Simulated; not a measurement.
# PuPt3, a composed functional: a self-consistent calculation at fixed positions

Program: an electronic-structure code (development build), plane waves with its own PAW datasets. The cell matches entry 1523570 of the Crystallography Open Database, at 1.033 times its volume per atom.

## Input

Lengths are in Å, energies in eV and positions fractional. Keys for the starting density, mixing and convergence are left out.

```yaml
crystal:
  lattice:
    - [4.149696, 0.0, 0.0]
    - [0.0, 4.149696, 0.0]
    - [0.0, 0.0, 4.149696]
  atoms:
    - { symbol: Pu, position: [0.0, 0.0, 0.0] }
    - { symbol: Pt, position: [0.0, 0.5, 0.5] }
    - { symbol: Pt, position: [0.5, 0.0, 0.5] }
    - { symbol: Pt, position: [0.5, 0.5, 0.0] }
kpoints:
  mp_grid: { grid: [3, 3, 3], shift: [0, 0, 0] }
magnetization:
  spin_polarized: false
scf:
  occupations: { method: cold, width: 0.055 }
hamiltonian:
  pseudopotentials: { kind: paw }
  xc:
    exchange: hjs_pbesol
    correlation: pbesol
    exx: { coeff: 0.343, omega: 0.222 }
basis:
  ecutwfc: 420
```

## Result

The hybrid ran on the mesh above. Its free energy and density were then corrected to a 4×4×4 mesh, by adding the change that a PBEsol run showed between the two meshes.

- Free energy: -52252.2258 eV per cell, -13063.0565 eV per atom (its zero depends on the PAW datasets)
- Valence electrons: 70
- Spin: not polarised

Electrons near each atom are the smooth valence density's integral over a sphere (radii in Å: Pu 1.40, Pt 1.40). The spheres may overlap, only waves up to 11 Å⁻¹ are summed, and the values aren't ionic charges.

| Atom | Electrons |
|---|---|
| Pu 1 | 13.16 |
| Pt 2 | 17.06 |
| Pt 3 | 17.06 |
| Pt 4 | 17.05 |

Long-wave Fourier components of the smooth valence density, as the integral over the cell of the density times exp(-iG·r), in electrons:

| h k l | d, Å | Re | Im |
|---|---|---|---|
| 0 0 1 | 4.150 | -3.50 | 0.00 |
| 0 1 0 | 4.150 | -3.49 | 0.00 |
| 1 0 0 | 4.150 | -3.49 | 0.00 |
| 0 1 1 | 2.934 | -3.61 | 0.00 |
| 0 1 -1 | 2.934 | -3.65 | 0.00 |
| 1 0 1 | 2.934 | -3.61 | 0.00 |
| 1 0 -1 | 2.934 | -3.65 | 0.00 |
| 1 1 0 | 2.934 | -3.65 | 0.00 |
| 1 -1 0 | 2.934 | -3.64 | 0.00 |
| 1 1 1 | 2.396 | 30.2 | 0.00 |
| 1 1 -1 | 2.396 | 30.2 | 0.00 |
| 1 -1 1 | 2.396 | 30.3 | 0.00 |
| 1 -1 -1 | 2.396 | 30.3 | 0.00 |
| 0 0 2 | 2.075 | 24.0 | 0.00 |

This state isn't known to be the ground state.
